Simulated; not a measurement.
# Si2Al2Te3, PBE: a self-consistent calculation at fixed positions

Program: an electronic-structure code (development build), plane waves with its own PAW datasets. The cell is a known structure type with other elements put in, then strained and with its atoms displaced. It was generated, and needn't be a real material.

## Input

Lengths are in Å, energies in eV and positions fractional. Keys for the starting density, mixing and convergence are left out.

```yaml
crystal:
  lattice:
    - [-0.09174, -0.136278, 5.010814]
    - [4.277116, 0.076729, -0.077385]
    - [2.363441, 9.76294, -2.812291]
  atoms:
    - { symbol: Si, position: [0.378878, 0.646087, 0.725052] }
    - { symbol: Si, position: [0.640528, 0.376929, 0.267233] }
    - { symbol: Al, position: [0.428044, 0.075327, 0.866938] }
    - { symbol: Al, position: [0.584114, 0.918016, 0.145] }
    - { symbol: Te, position: [0.995482, 0.535734, 0.009854] }
    - { symbol: Te, position: [0.177877, 0.786075, 0.382339] }
    - { symbol: Te, position: [0.803685, 0.19288, 0.635979] }
kpoints:
  mp_grid: { grid: [4, 4, 2], shift: [0.0, 0.5, 0.5] }
magnetization:
  spin_polarized: false
scf:
  occupations: { method: fermi_dirac, width: 0.0127 }
  lower_state_search: "off"
hamiltonian:
  pseudopotentials: { kind: paw }
  xc: pbe
basis:
  ecutwfc: 420
```

## Result

- Free energy: -23282.7924 eV per cell, -3326.1132 eV per atom (its zero depends on the PAW datasets)
- Energy extrapolated to zero smearing: -23282.7920 eV per cell
- Valence electrons: 62
- k-points at the start of the run: 16
- Spin: not polarised

Electrons near each atom are the smooth valence density's integral over a sphere (radii in Å: Si 1.40, Al 1.40, Te 1.40). The spheres may overlap, only waves up to 11 Å⁻¹ are summed, and the values aren't ionic charges.

| Atom | Electrons |
|---|---|
| Si 1 | 2.84 |
| Si 2 | 2.93 |
| Al 3 | 1.87 |
| Al 4 | 1.97 |
| Te 5 | 13.90 |
| Te 6 | 13.87 |
| Te 7 | 13.87 |

Long-wave Fourier components of the smooth valence density, as its integral over the cell times exp(-iG·r), in electrons:

| h k l | d, Å | Re | Im |
|---|---|---|---|
| 0 0 1 | 9.641 | -3.65 | 0.13 |
| 1 0 -1 | 4.907 | 16.7 | 2.54 |
| 0 0 2 | 4.821 | 6.94 | -1.67 |
| 1 0 0 | 4.780 | 16.5 | 1.24 |
| 0 1 1 | 4.203 | -0.27 | 3.55 |
| 0 1 0 | 4.141 | -5.21 | 3.30 |
| 1 0 -2 | 4.055 | -7.34 | -2.35 |
| 1 0 1 | 3.849 | -7.24 | -0.43 |
| 0 1 2 | 3.617 | -27.8 | 4.62 |
| 0 1 -1 | 3.502 | -26.4 | -0.82 |
| 1 -1 -1 | 3.307 | 11.6 | -2.13 |
| 0 0 3 | 3.214 | 23.8 | -4.16 |
| 1 1 0 | 3.195 | 10.9 | 4.02 |
| 1 -1 -2 | 3.190 | -22.4 | -4.91 |

This state isn't known to be the ground state.
